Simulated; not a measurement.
# K2Au2S2, a composed functional: a self-consistent calculation at fixed positions

Program: an electronic-structure code (development build), plane waves with its own PAW datasets. The cell is a known structure type with other elements put in, at an estimated volume. It was generated, and needn't be a real material.

## Input

Lengths are in Å, energies in eV and positions fractional. Keys for the starting density, mixing and convergence are left out.

```yaml
crystal:
  lattice:
    - [3.2373, 3.958975, 0.0]
    - [3.2373, -3.958975, 0.0]
    - [0.0, 0.0, -6.432664]
  atoms:
    - { symbol: K, position: [0.3753, 0.6247, 0.75] }
    - { symbol: K, position: [0.6247, 0.3753, 0.25] }
    - { symbol: Au, position: [0.0, 0.0, 0.0] }
    - { symbol: Au, position: [0.0, 0.0, 0.5] }
    - { symbol: S, position: [0.8, 0.2, 0.75] }
    - { symbol: S, position: [0.2, 0.8, 0.25] }
kpoints:
  mp_grid: { grid: [4, 4, 3], shift: [0.0, 0.0, 0.5] }
magnetization:
  spin_polarized: false
scf:
  occupations: { method: fermi_dirac }
  lower_state_search: "off"
hamiltonian:
  pseudopotentials: { kind: paw }
  xc: { exchange: { b88: 0.13, rpw86: 0.87 }, correlation: pbe }
basis:
  ecutwfc: 420
```

## Result

- Free energy: -31390.2059 eV per cell, -5231.7010 eV per atom (its zero depends on the PAW datasets)
- Energy extrapolated to zero smearing: -31390.2059 eV per cell
- Valence electrons: 68
- k-points at the start of the run: 14
- Spin: not polarised

Electrons near each atom are the smooth valence density's integral over a sphere (radii in Å: K 1.40, Au 1.40, S 1.32). The spheres may overlap, only waves up to 11 Å⁻¹ are summed, and the values aren't ionic charges.

| Atom | Electrons |
|---|---|
| K 1 | 7.83 |
| K 2 | 7.83 |
| Au 3 | 18.04 |
| Au 4 | 18.04 |
| S 5 | 5.58 |
| S 6 | 5.58 |

Long-wave Fourier components of the smooth valence density, as its integral over the cell times exp(-iG·r), in electrons:

| h k l | d, Å | Re | Im |
|---|---|---|---|
| 1 0 0 | 5.012 | 24.6 | 0.00 |
| 0 1 0 | 5.012 | 24.6 | 0.00 |
| 1 -1 0 | 3.959 | 22.1 | 0.00 |
| 1 0 1 | 3.954 | 1.49 | 0.00 |
| 1 0 -1 | 3.954 | -1.49 | 0.00 |
| 0 1 1 | 3.954 | -1.49 | 0.00 |
| 0 1 -1 | 3.954 | 1.49 | 0.00 |
| 1 -1 1 | 3.372 | -14.7 | 0.00 |
| 1 -1 -1 | 3.372 | 14.7 | 0.00 |
| 1 1 0 | 3.237 | 41.2 | 0.00 |
| 0 0 2 | 3.216 | 7.99 | 0.00 |
| 1 0 2 | 2.707 | 26.5 | 0.00 |
| 1 0 -2 | 2.707 | 26.5 | 0.00 |
| 0 1 2 | 2.707 | 26.5 | 0.00 |

This state isn't known to be the ground state.
